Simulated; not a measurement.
# Yb2Ba3TeO5, PBE: a self-consistent calculation at fixed positions

Program: an electronic-structure code (development build), plane waves with its own PAW datasets. The cell is disordered. It was generated, and needn't be a real material.

## Input

Lengths are in Å, energies in eV and positions fractional. Keys for the starting density, mixing and convergence are left out.

```yaml
crystal:
  lattice:
    - [6.700815, -0.583314, 0.132581]
    - [-0.889321, 5.766118, 0.536465]
    - [0.010401, -0.604767, 6.561634]
  atoms:
    - { symbol: Yb, position: [0.256053, 0.100973, 0.558277] }
    - { symbol: Yb, position: [0.624736, 0.573107, 0.475243] }
    - { symbol: Ba, position: [0.888648, 0.187278, 0.23849] }
    - { symbol: Ba, position: [0.39228, 0.166288, 0.051367] }
    - { symbol: Ba, position: [0.130877, 0.566541, 0.810547] }
    - { symbol: Te, position: [0.09743, 0.725142, 0.264335] }
    - { symbol: O, position: [0.019289, 0.065532, 0.870055] }
    - { symbol: O, position: [0.615098, 0.035884, 0.546525] }
    - { symbol: O, position: [0.541927, 0.623022, 0.918345] }
    - { symbol: O, position: [0.715131, 0.547782, 0.098424] }
    - { symbol: O, position: [0.48051, 0.730361, 0.164531] }
kpoints:
  mp_grid: { grid: [3, 3, 3], shift: [0.5, 0.5, 0.5] }
magnetization:
  spin_polarized: false
scf:
  occupations: { method: fermi_dirac }
  lower_state_search: "off"
hamiltonian:
  pseudopotentials: { kind: paw }
  xc: pbe
basis:
  ecutwfc: 420
```

## Result

- Free energy: -55253.8709 eV per cell, -5023.0792 eV per atom (its zero depends on the PAW datasets)
- Energy extrapolated to zero smearing: -55253.7271 eV per cell
- Valence electrons: 124
- k-points at the start of the run: 14
- Spin: not polarised

Electrons near each atom are the smooth valence density's integral over a sphere (radii in Å: Yb 1.40, Ba 1.40, Te 1.40, O 0.95). The spheres may overlap, only waves up to 11 Å⁻¹ are summed, and the values aren't ionic charges.

| Atom | Electrons |
|---|---|
| Yb 1 | 22.12 |
| Yb 2 | 21.93 |
| Ba 3 | 7.45 |
| Ba 4 | 7.44 |
| Ba 5 | 7.40 |
| Te 6 | 14.25 |
| O 7 | 5.49 |
| O 8 | 5.44 |
| O 9 | 5.38 |
| O 10 | 5.43 |
| O 11 | 5.42 |

Long-wave Fourier components of the smooth valence density, as its integral over the cell times exp(-iG·r), in electrons:

| h k l | d, Å | Re | Im |
|---|---|---|---|
| 0 0 1 | 6.587 | -21.3 | -12.2 |
| 1 0 0 | 6.537 | -10.6 | -10.4 |
| 0 1 0 | 5.695 | -3.31 | 8.02 |
| 1 -1 0 | 4.902 | 22.8 | -22.5 |
| 1 0 1 | 4.711 | 20.9 | -0.47 |
| 1 0 -1 | 4.571 | 0.73 | 3.89 |
| 0 1 1 | 4.324 | 8.44 | 13.0 |
| 0 1 -1 | 4.292 | -19.7 | -5.38 |
| 1 -1 1 | 3.963 | -17.7 | 26.3 |
| 1 -1 -1 | 3.902 | -10.4 | 8.06 |
| 1 1 0 | 3.868 | 2.38 | -30.2 |
| 1 1 1 | 3.369 | 10.6 | 5.38 |
| 1 1 -1 | 3.302 | 5.88 | 25.6 |
| 0 0 2 | 3.293 | 21.0 | -6.88 |

This state isn't known to be the ground state.
